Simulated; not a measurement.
# B3NaBa4N6, r2SCAN: a self-consistent calculation at fixed positions

Program: an electronic-structure code (development build), plane waves with its own PAW datasets. The cell is strained, with displaced atoms. It was generated, and needn't be a real material.

## Input

Lengths are in Å, energies in eV and positions fractional. Keys for the starting density, mixing and convergence are left out.

```yaml
crystal:
  lattice:
    - [-3.858584, 3.877544, 3.999366]
    - [4.04622, -3.859777, 4.169234]
    - [4.027095, 4.028288, -3.981599]
  atoms:
    - { symbol: B, position: [0.999002, 0.500034, 0.495661] }
    - { symbol: B, position: [0.494878, 0.993998, 0.4889] }
    - { symbol: B, position: [0.498831, 0.505671, 0.002796] }
    - { symbol: Na, position: [0.001478, 0.003839, 0.995959] }
    - { symbol: Ba, position: [0.505082, 0.50151, 0.505021] }
    - { symbol: Ba, position: [0.498533, 0.991885, 0.992402] }
    - { symbol: Ba, position: [0.004036, 0.004548, 0.506588] }
    - { symbol: Ba, position: [0.002294, 0.499758, 0.001957] }
    - { symbol: "N", position: [0.999925, 0.34023, 0.336819] }
    - { symbol: "N", position: [0.331069, 0.003139, 0.322872] }
    - { symbol: "N", position: [0.000783, 0.664763, 0.667993] }
    - { symbol: "N", position: [0.668928, 0.998862, 0.666577] }
    - { symbol: "N", position: [0.334856, 0.334206, 0.999425] }
    - { symbol: "N", position: [0.667415, 0.666878, 0.001005] }
kpoints:
  mp_grid: { grid: [3, 3, 3], shift: [0.5, 0.5, 0.5] }
magnetization:
  spin_polarized: false
scf:
  occupations: { method: fermi_dirac, width: 0.0179 }
  lower_state_search: "off"
hamiltonian:
  pseudopotentials: { kind: paw }
  xc: r2scan
basis:
  ecutwfc: 500
```

## Result

- Free energy: -28141.1290 eV per cell, -2010.0806 eV per atom (its zero depends on the PAW datasets)
- Energy extrapolated to zero smearing: -28141.1290 eV per cell
- Valence electrons: 88
- k-points at the start of the run: 14
- Spin: not polarised

Electrons near each atom are the smooth valence density's integral over a sphere (radii in Å: B 1.15, Na 1.40, Ba 1.40, N 1.02). The spheres may overlap, only waves up to 11 Å⁻¹ are summed, and the values aren't ionic charges.

| Atom | Electrons |
|---|---|
| B 1 | 4.55 |
| B 2 | 4.30 |
| B 3 | 4.29 |
| Na 4 | 8.27 |
| Ba 5 | 7.35 |
| Ba 6 | 7.37 |
| Ba 7 | 7.36 |
| Ba 8 | 7.36 |
| N 9 | 5.13 |
| N 10 | 5.07 |
| N 11 | 5.06 |
| N 12 | 5.03 |
| N 13 | 5.05 |
| N 14 | 5.06 |

Long-wave Fourier components of the smooth valence density, as the integral over the cell of the density times exp(-iG·r), in electrons:

| h k l | d, Å | Re | Im |
|---|---|---|---|
| 0 1 0 | 5.872 | 5.50 | 0.24 |
| 0 0 1 | 5.765 | 6.01 | 0.62 |
| 1 0 0 | 5.685 | 5.88 | -0.26 |
| 0 1 -1 | 5.668 | 6.11 | -0.18 |
| 1 0 -1 | 5.608 | 5.59 | -0.59 |
| 1 -1 0 | 5.528 | 5.72 | 0.34 |
| 1 1 -1 | 4.081 | 4.61 | -0.76 |
| 1 -1 -1 | 4.031 | 4.92 | -0.30 |
| 1 -1 1 | 3.950 | 4.37 | 0.85 |
| 0 1 1 | 3.389 | -6.03 | 0.59 |
| 1 1 0 | 3.387 | -6.56 | -0.85 |
| 0 2 -1 | 3.330 | -6.14 | 0.00 |
| 1 0 1 | 3.329 | -6.58 | -0.16 |
| 1 -2 0 | 3.288 | -5.46 | 0.54 |

This state isn't known to be the ground state.
